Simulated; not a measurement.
# Rb2ReO6Mg, PBE: a self-consistent calculation at fixed positions

Program: an electronic-structure code (development build), plane waves with its own PAW datasets. The cell is a known structure type with other elements put in, then strained and with its atoms displaced. It was generated, and needn't be a real material.

## Input

Lengths are in Å, energies in eV and positions fractional. Keys for the starting density, mixing and convergence are left out.

```yaml
crystal:
  lattice:
    - [-0.067474, 4.213573, 3.903779]
    - [4.078376, -0.039543, 3.875848]
    - [4.131319, 4.238585, -0.092486]
  atoms:
    - { symbol: Rb, position: [0.247599, 0.247887, 0.249188] }
    - { symbol: Rb, position: [0.754256, 0.754386, 0.746381] }
    - { symbol: Re, position: [0.991924, 0.000499, 0.997982] }
    - { symbol: O, position: [0.759762, 0.240464, 0.243807] }
    - { symbol: O, position: [0.239628, 0.756498, 0.242332] }
    - { symbol: O, position: [0.243665, 0.757133, 0.757539] }
    - { symbol: O, position: [0.750326, 0.24526, 0.759296] }
    - { symbol: O, position: [0.238074, 0.244194, 0.765226] }
    - { symbol: O, position: [0.751623, 0.751365, 0.250043] }
    - { symbol: Mg, position: [0.496256, 0.507215, 0.501618] }
kpoints:
  mp_grid: { grid: [4, 4, 4], shift: [0.5, 0.5, 0.5] }
magnetization:
  spin_polarized: false
scf:
  occupations: { method: fermi_dirac }
  lower_state_search: "off"
hamiltonian:
  pseudopotentials: { kind: paw }
  xc: pbe
basis:
  ecutwfc: 420
```

## Result

- Free energy: -22732.7388 eV per cell, -2273.2739 eV per atom (its zero depends on the PAW datasets)
- Energy extrapolated to zero smearing: -22732.6419 eV per cell
- Valence electrons: 79
- k-points at the start of the run: 32
- Spin: not polarised

Electrons near each atom are the smooth valence density's integral over a sphere (radii in Å: Rb 1.40, Re 1.40, O 0.95, Mg 1.40). The spheres may overlap, only waves up to 11 Å⁻¹ are summed, and the values aren't ionic charges.

| Atom | Electrons |
|---|---|
| Rb 1 | 7.54 |
| Rb 2 | 7.54 |
| Re 3 | 13.95 |
| O 4 | 5.58 |
| O 5 | 5.54 |
| O 6 | 5.60 |
| O 7 | 5.57 |
| O 8 | 5.64 |
| O 9 | 5.66 |
| Mg 10 | 9.50 |

Long-wave Fourier components of the smooth valence density, as its integral over the cell times exp(-iG·r), in electrons:

| h k l | d, Å | Re | Im |
|---|---|---|---|
| 0 0 1 | 4.803 | 4.32 | 0.19 |
| 1 0 0 | 4.763 | 4.47 | 0.39 |
| 0 1 0 | 4.716 | 4.26 | 0.35 |
| 1 1 1 | 4.656 | 3.56 | 0.94 |
| 1 0 1 | 4.245 | 17.1 | 0.08 |
| 0 1 1 | 4.137 | 17.1 | -0.93 |
| 1 1 0 | 3.934 | 16.9 | 0.20 |
| 1 -1 0 | 2.969 | 14.3 | 0.92 |
| 1 1 2 | 2.957 | 14.2 | -0.08 |
| 0 1 -1 | 2.909 | 14.0 | -0.98 |
| 1 0 -1 | 2.894 | 13.9 | 0.04 |
| 2 1 1 | 2.863 | 13.6 | -0.14 |
| 1 2 1 | 2.809 | 13.3 | -0.15 |
| 1 0 2 | 2.552 | -0.48 | 0.43 |

This state isn't known to be the ground state.
